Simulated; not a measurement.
# B2Ru2Tm, r2SCAN: a self-consistent calculation at fixed positions

Program: an electronic-structure code (development build), plane waves with its own PAW datasets. The cell is a known structure type with other elements put in, at an estimated volume. It was generated, and needn't be a real material.

## Input

Lengths are in Å, energies in eV and positions fractional. Keys for the starting density, mixing and convergence are left out.

```yaml
crystal:
  lattice:
    - [0.0, 3.849077, 0.0]
    - [3.849077, 0.0, 0.0]
    - [1.924538, 1.924538, -4.441421]
  atoms:
    - { symbol: B, position: [0.378, 0.378, 0.244] }
    - { symbol: B, position: [0.622, 0.622, 0.756] }
    - { symbol: Ru, position: [0.75, 0.25, 0.5] }
    - { symbol: Ru, position: [0.25, 0.75, 0.5] }
    - { symbol: Tm, position: [0.0, 0.0, 0.0] }
kpoints:
  mp_grid: { grid: [5, 5, 4], shift: [0.0, 0.0, 0.5] }
magnetization:
  spin_polarized: false
scf:
  occupations: { method: gaussian, width: 0.1078 }
  lower_state_search: standard
hamiltonian:
  pseudopotentials: { kind: paw }
  xc: r2scan
basis:
  ecutwfc: 500
```

## Result

- Free energy: -25018.2232 eV per cell, -5003.6446 eV per atom (its zero depends on the PAW datasets)
- Energy extrapolated to zero smearing: -25018.1900 eV per cell
- Valence electrons: 61
- k-points at the start of the run: 30
- Spin: not polarised

Electrons near each atom are the smooth valence density's integral over a sphere (radii in Å: B 1.15, Ru 1.40, Tm 1.40). The spheres may overlap, only waves up to 11 Å⁻¹ are summed, and the values aren't ionic charges.

| Atom | Electrons |
|---|---|
| B 1 | 2.89 |
| B 2 | 2.89 |
| Ru 3 | 15.54 |
| Ru 4 | 15.54 |
| Tm 5 | 21.00 |

Long-wave Fourier components of the smooth valence density, as the integral over the cell of the density times exp(-iG·r), in electrons:

| h k l | d, Å | Re | Im |
|---|---|---|---|
| 0 0 1 | 4.441 | -6.16 | 0.00 |
| 0 1 1 | 3.532 | 14.7 | 0.00 |
| 1 0 1 | 3.532 | 14.7 | 0.00 |
| 0 1 0 | 3.532 | 14.7 | 0.00 |
| 1 0 0 | 3.532 | 14.7 | 0.00 |
| 1 1 1 | 2.722 | -0.42 | 0.00 |
| 1 -1 0 | 2.722 | -0.42 | 0.00 |
| 0 1 2 | 2.347 | 14.5 | 0.00 |
| 0 1 -1 | 2.347 | 14.5 | 0.00 |
| 1 0 2 | 2.347 | 14.5 | 0.00 |
| 1 0 -1 | 2.347 | 14.5 | 0.00 |
| 1 1 2 | 2.321 | 27.7 | 0.00 |
| 1 1 0 | 2.321 | 27.7 | 0.00 |
| 1 -1 1 | 2.321 | 27.7 | 0.00 |

This state isn't known to be the ground state. Spin polarisation was switched off, and a magnetic state may lie much lower.
